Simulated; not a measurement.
# Mn2Sb2S4Cl2, PBE: a self-consistent calculation at fixed positions

Program: an electronic-structure code (development build), plane waves with its own PAW datasets. The cell is a known structure type with other elements put in, then strained and with its atoms displaced. It was generated, and needn't be a real material.

## Input

Lengths are in Å, energies in eV and positions fractional. Keys for the starting density, mixing and convergence are left out.

```yaml
crystal:
  lattice:
    - [0.000192, 3.827151, -0.003521]
    - [6.273638, -1.91326, -0.000642]
    - [0.16931, 0.008772, -9.525027]
  atoms:
    - { symbol: Mn, position: [0.979645, 0.004697, 0.526854] }
    - { symbol: Sb, position: [0.313029, 0.600163, 0.81313] }
    - { symbol: Sb, position: [0.714633, 0.431451, 0.186373] }
    - { symbol: S, position: [0.905236, 0.851337, 0.757093] }
    - { symbol: S, position: [0.067078, 0.131183, 0.25328] }
    - { symbol: Cl, position: [0.328448, 0.734804, 0.444337] }
    - { symbol: Cl, position: [0.652306, 0.27091, 0.582243] }
    - { symbol: S, position: [0.374121, 0.723364, 0.046768] }
    - { symbol: S, position: [0.641295, 0.279937, 0.946728] }
    - { symbol: Mn, position: [0.00713, 0.997148, 0.032437] }
kpoints:
  mp_grid: { grid: [5, 3, 2], shift: [0.0, 0.0, 0.5] }
magnetization:
  spin_polarized: false
scf:
  occupations: { method: gaussian, width: 0.0718 }
hamiltonian:
  pseudopotentials: { kind: paw }
  xc: pbe
basis:
  ecutwfc: 420
```

## Result

- Free energy: -26534.2662 eV per cell, -2653.4266 eV per atom (its zero depends on the PAW datasets)
- Energy extrapolated to zero smearing: -26534.2318 eV per cell
- Valence electrons: 98
- k-points at the start of the run: 15
- Spin: not polarised

Electrons near each atom are the smooth valence density's integral over a sphere (radii in Å: Mn 1.40, Sb 1.40, S 1.32, Cl 1.28). The spheres may overlap, only waves up to 11 Å⁻¹ are summed, and the values aren't ionic charges.

| Atom | Electrons |
|---|---|
| Mn 1 | 14.00 |
| Sb 2 | 13.06 |
| Sb 3 | 12.87 |
| S 4 | 5.36 |
| S 5 | 5.25 |
| Cl 6 | 6.12 |
| Cl 7 | 6.14 |
| S 8 | 5.37 |
| S 9 | 5.24 |
| Mn 10 | 14.20 |

Long-wave Fourier components of the smooth valence density, as its integral over the cell times exp(-iG·r), in electrons:

| h k l | d, Å | Re | Im |
|---|---|---|---|
| 0 0 1 | 9.525 | 9.49 | 0.72 |
| 0 1 0 | 6.273 | 8.26 | 2.40 |
| 0 1 1 | 5.283 | -19.1 | 1.22 |
| 0 1 -1 | 5.196 | 2.23 | 1.26 |
| 0 0 2 | 4.763 | 12.5 | -9.60 |
| 0 1 2 | 3.827 | 17.6 | -7.63 |
| 0 1 -2 | 3.760 | 38.1 | 7.04 |
| 1 0 0 | 3.661 | 13.5 | 1.93 |
| 1 -1 0 | 3.660 | 13.6 | 0.88 |
| 1 0 1 | 3.425 | 6.92 | -3.56 |
| 1 -1 -1 | 3.421 | 12.6 | -1.06 |
| 1 -1 1 | 3.413 | -11.2 | -3.04 |
| 1 0 -1 | 3.409 | -11.4 | 1.69 |
| 0 0 3 | 3.175 | -16.4 | -0.37 |

This state isn't known to be the ground state.
